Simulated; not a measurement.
# Fe2O4Tl2, PBE: a self-consistent calculation at fixed positions

Program: an electronic-structure code (development build), plane waves with its own PAW datasets. The cell is strained, with displaced atoms. It was generated, and needn't be a real material.

## Input

Lengths are in Å, energies in eV and positions fractional. Keys for the starting density, mixing and convergence are left out.

```yaml
crystal:
  lattice:
    - [5.572756, -0.000801, -0.005661]
    - [-2.787072, 4.905917, -0.016231]
    - [-0.004507, -3.289662, 4.947926]
  atoms:
    - { symbol: Fe, position: [0.431304, 0.778331, 0.12088] }
    - { symbol: Fe, position: [0.651722, 0.301247, 0.913367] }
    - { symbol: O, position: [0.515354, 0.032476, 0.517494] }
    - { symbol: O, position: [0.484328, 0.002381, 0.998845] }
    - { symbol: O, position: [0.007056, 0.486762, 0.0185] }
    - { symbol: O, position: [0.493784, 0.508496, 0.995374] }
    - { symbol: Tl, position: [0.131137, 0.269444, 0.386246] }
    - { symbol: Tl, position: [0.888251, 0.776083, 0.651968] }
kpoints:
  mp_grid: { grid: [4, 5, 4], shift: [0.0, 0.5, 0.5] }
magnetization:
  spin_polarized: false
scf:
  occupations: { method: fermi_dirac, width: 0.0528 }
  lower_state_search: "off"
hamiltonian:
  pseudopotentials: { kind: paw }
  xc: pbe
basis:
  ecutwfc: 420
```

## Result

- Free energy: -34114.0407 eV per cell, -4264.2551 eV per atom (its zero depends on the PAW datasets)
- Energy extrapolated to zero smearing: -34114.0065 eV per cell
- Valence electrons: 82
- k-points at the start of the run: 40
- Spin: not polarised

Electrons near each atom are the smooth valence density's integral over a sphere (radii in Å: Fe 1.40, O 0.95, Tl 1.40). The spheres may overlap, only waves up to 11 Å⁻¹ are summed, and the values aren't ionic charges.

| Atom | Electrons |
|---|---|
| Fe 1 | 17.90 |
| Fe 2 | 17.65 |
| O 3 | 5.53 |
| O 4 | 5.75 |
| O 5 | 5.69 |
| O 6 | 5.94 |
| Tl 7 | 11.12 |
| Tl 8 | 11.11 |

Long-wave Fourier components of the smooth valence density, as its integral over the cell times exp(-iG·r), in electrons:

| h k l | d, Å | Re | Im |
|---|---|---|---|
| 0 0 1 | 4.935 | 19.3 | -0.61 |
| 0 1 -1 | 4.667 | -14.4 | 2.02 |
| 1 -1 0 | 4.603 | -13.0 | 1.29 |
| 1 0 0 | 4.597 | -16.9 | 4.09 |
| 0 1 0 | 4.074 | -1.45 | -0.88 |
| 1 0 -1 | 4.064 | -5.18 | 0.85 |
| 1 -1 1 | 4.059 | 1.89 | 1.11 |
| 0 1 -2 | 2.966 | -35.2 | -1.48 |
| 1 -1 -1 | 2.939 | -34.6 | -3.93 |
| 1 0 1 | 2.933 | -34.0 | 8.09 |
| 1 -2 1 | 2.821 | 34.2 | 2.36 |
| 1 1 -1 | 2.820 | 32.6 | -11.6 |
| 2 -1 0 | 2.786 | 32.8 | -4.26 |
| 1 0 -2 | 2.533 | -8.03 | -1.99 |

This state isn't known to be the ground state.
